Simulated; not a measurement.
# P12Co4, a composed functional: a self-consistent calculation at fixed positions

Program: an electronic-structure code (development build), plane waves with its own PAW datasets. The cell is a crystal's, with a point defect. It was generated, and needn't be a real material.

## Input

Lengths are in Å, energies in eV and positions fractional. Keys for the starting density, mixing and convergence are left out.

```yaml
crystal:
  lattice:
    - [-3.842164, 3.817656, 3.802539]
    - [3.824268, -3.815998, 3.782985]
    - [3.868608, 3.842442, -3.800881]
  atoms:
    - { symbol: P, position: [0.481319, 0.149101, 0.341706] }
    - { symbol: P, position: [0.791393, 0.137614, 0.639895] }
    - { symbol: P, position: [0.507591, 0.860513, 0.649222] }
    - { symbol: P, position: [0.216111, 0.872552, 0.362907] }
    - { symbol: P, position: [0.341635, 0.486563, 0.157259] }
    - { symbol: P, position: [0.640471, 0.791433, 0.147278] }
    - { symbol: P, position: [0.674473, 0.538329, 0.876912] }
    - { symbol: P, position: [0.349063, 0.183944, 0.851692] }
    - { symbol: P, position: [0.147423, 0.363703, 0.507303] }
    - { symbol: P, position: [0.128016, 0.633849, 0.785611] }
    - { symbol: P, position: [0.862402, 0.678625, 0.508976] }
    - { symbol: Co, position: [0.861777, 0.363896, 0.178935] }
    - { symbol: Co, position: [0.483539, 0.517007, 0.517167] }
    - { symbol: Co, position: [0.994427, 0.002976, 0.498852] }
    - { symbol: Co, position: [0.506736, 0.994939, 0.996179] }
    - { symbol: P, position: [0.009337, 0.501817, 0.987069] }
kpoints:
  mp_grid: { grid: [4, 4, 4], shift: [0.5, 0.0, 0.5] }
magnetization:
  spin_polarized: false
scf:
  occupations: { method: fermi_dirac }
  lower_state_search: "off"
hamiltonian:
  pseudopotentials: { kind: paw }
  xc:
    exchange: { pbe: { weight: 1.0, kappa: 0.755, mu: 0.1627 } }
    correlation: { pbe: { weight: 1.0, beta: 0.0602 } }
total_charge: 2
basis:
  ecutwfc: 420
```

## Result

- Free energy: -29395.2143 eV per cell, -1837.2009 eV per atom (its zero depends on the PAW datasets)
- Energy extrapolated to zero smearing: -29395.1516 eV per cell
- Valence electrons: 126
- k-points at the start of the run: 32
- Spin: not polarised

Electrons near each atom are the smooth valence density's integral over a sphere (radii in Å: P 1.39, Co 1.39). The spheres may overlap, only waves up to 11 Å⁻¹ are summed, and the values aren't ionic charges.

| Atom | Electrons |
|---|---|
| P 1 | 4.72 |
| P 2 | 4.99 |
| P 3 | 5.15 |
| P 4 | 4.92 |
| P 5 | 4.89 |
| P 6 | 4.95 |
| P 7 | 4.82 |
| P 8 | 4.69 |
| P 9 | 4.94 |
| P 10 | 5.06 |
| P 11 | 4.78 |
| Co 12 | 16.80 |
| Co 13 | 17.75 |
| Co 14 | 17.87 |
| Co 15 | 17.55 |
| P 16 | 5.73 |

Long-wave Fourier components of the smooth valence density, as its integral over the cell times exp(-iG·r), in electrons:

| h k l | d, Å | Re | Im |
|---|---|---|---|
| 0 0 1 | 5.447 | -11.4 | -8.32 |
| 1 0 -1 | 5.414 | -20.7 | 14.1 |
| 1 -1 0 | 5.409 | -4.68 | 4.93 |
| 1 0 0 | 5.391 | -8.28 | 8.10 |
| 0 1 -1 | 5.389 | 11.3 | -10.9 |
| 0 1 0 | 5.389 | 0.09 | -6.02 |
| 1 -1 -1 | 3.846 | -44.5 | -13.6 |
| 1 -1 1 | 3.830 | -45.8 | 7.39 |
| 1 1 -1 | 3.793 | -29.8 | -5.04 |
| 1 0 -2 | 3.143 | -24.2 | -1.45 |
| 0 1 -2 | 3.133 | 19.9 | -2.67 |
| 0 1 1 | 3.133 | -3.89 | 1.01 |
| 1 0 1 | 3.129 | -3.50 | -1.63 |
| 2 -1 -1 | 3.129 | 11.7 | -7.59 |

This state isn't known to be the ground state.
